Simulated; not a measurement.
# Re8Sc4, r2SCAN: a self-consistent calculation at fixed positions

Program: an electronic-structure code (development build), plane waves with its own PAW datasets. The cell is strained, with displaced atoms. It was generated, and needn't be a real material.

## Input

Lengths are in Å, energies in eV and positions fractional. Keys for the starting density, mixing and convergence are left out.

```yaml
crystal:
  lattice:
    - [5.128526, -0.069453, 0.067716]
    - [-2.624411, 4.717257, -0.06015]
    - [0.11038, -0.049487, 8.510702]
  atoms:
    - { symbol: Re, position: [0.002807, 0.007891, 0.002335] }
    - { symbol: Re, position: [0.00803, 0.999602, 0.492452] }
    - { symbol: Sc, position: [0.336294, 0.674431, 0.063288] }
    - { symbol: Sc, position: [0.677702, 0.342045, 0.561938] }
    - { symbol: Sc, position: [0.325087, 0.657256, 0.43804] }
    - { symbol: Sc, position: [0.668121, 0.337556, 0.933477] }
    - { symbol: Re, position: [0.838323, 0.670127, 0.256103] }
    - { symbol: Re, position: [0.161921, 0.817949, 0.74725] }
    - { symbol: Re, position: [0.326348, 0.170717, 0.25022] }
    - { symbol: Re, position: [0.173409, 0.331864, 0.747004] }
    - { symbol: Re, position: [0.833566, 0.167793, 0.250025] }
    - { symbol: Re, position: [0.659821, 0.831375, 0.756363] }
kpoints:
  mp_grid: { grid: [4, 4, 2], shift: [0.0, 0.5, 0.5] }
magnetization:
  spin_polarized: false
scf:
  occupations: { method: fermi_dirac }
  lower_state_search: "off"
hamiltonian:
  pseudopotentials: { kind: paw }
  xc: r2scan
basis:
  ecutwfc: 500
```

## Result

- Free energy: -95612.9760 eV per cell, -7967.7480 eV per atom (its zero depends on the PAW datasets)
- Energy extrapolated to zero smearing: -95612.8509 eV per cell
- Valence electrons: 164
- k-points at the start of the run: 16
- Spin: not polarised

Electrons near each atom are the smooth valence density's integral over a sphere (radii in Å: Re 1.40, Sc 1.40). The spheres may overlap, only waves up to 11 Å⁻¹ are summed, and the values aren't ionic charges.

| Atom | Electrons |
|---|---|
| Re 1 | 13.95 |
| Re 2 | 14.00 |
| Sc 3 | 9.59 |
| Sc 4 | 9.61 |
| Sc 5 | 9.62 |
| Sc 6 | 9.58 |
| Re 7 | 13.93 |
| Re 8 | 13.93 |
| Re 9 | 14.07 |
| Re 10 | 13.88 |
| Re 11 | 13.98 |
| Re 12 | 13.96 |

Long-wave Fourier components of the smooth valence density, as its integral over the cell times exp(-iG·r), in electrons:

| h k l | d, Å | Re | Im |
|---|---|---|---|
| 0 0 1 | 8.508 | -0.63 | -0.67 |
| 0 1 0 | 4.681 | 15.9 | 0.22 |
| 1 -1 0 | 4.546 | 17.3 | 0.25 |
| 1 0 0 | 4.447 | 18.2 | -1.33 |
| 0 0 2 | 4.254 | -21.3 | 1.91 |
| 0 1 -1 | 4.120 | 10.0 | 1.63 |
| 0 1 1 | 4.082 | -7.26 | -1.98 |
| 1 -1 1 | 4.058 | -7.84 | -0.14 |
| 1 0 1 | 3.970 | 6.11 | -1.14 |
| 1 -1 -1 | 3.963 | 7.76 | 2.98 |
| 1 0 -1 | 3.914 | -8.75 | 2.49 |
| 0 1 -2 | 3.166 | 0.63 | -0.60 |
| 1 -1 2 | 3.151 | -0.28 | 0.92 |
| 0 1 2 | 3.131 | -0.56 | -0.17 |

This state isn't known to be the ground state.
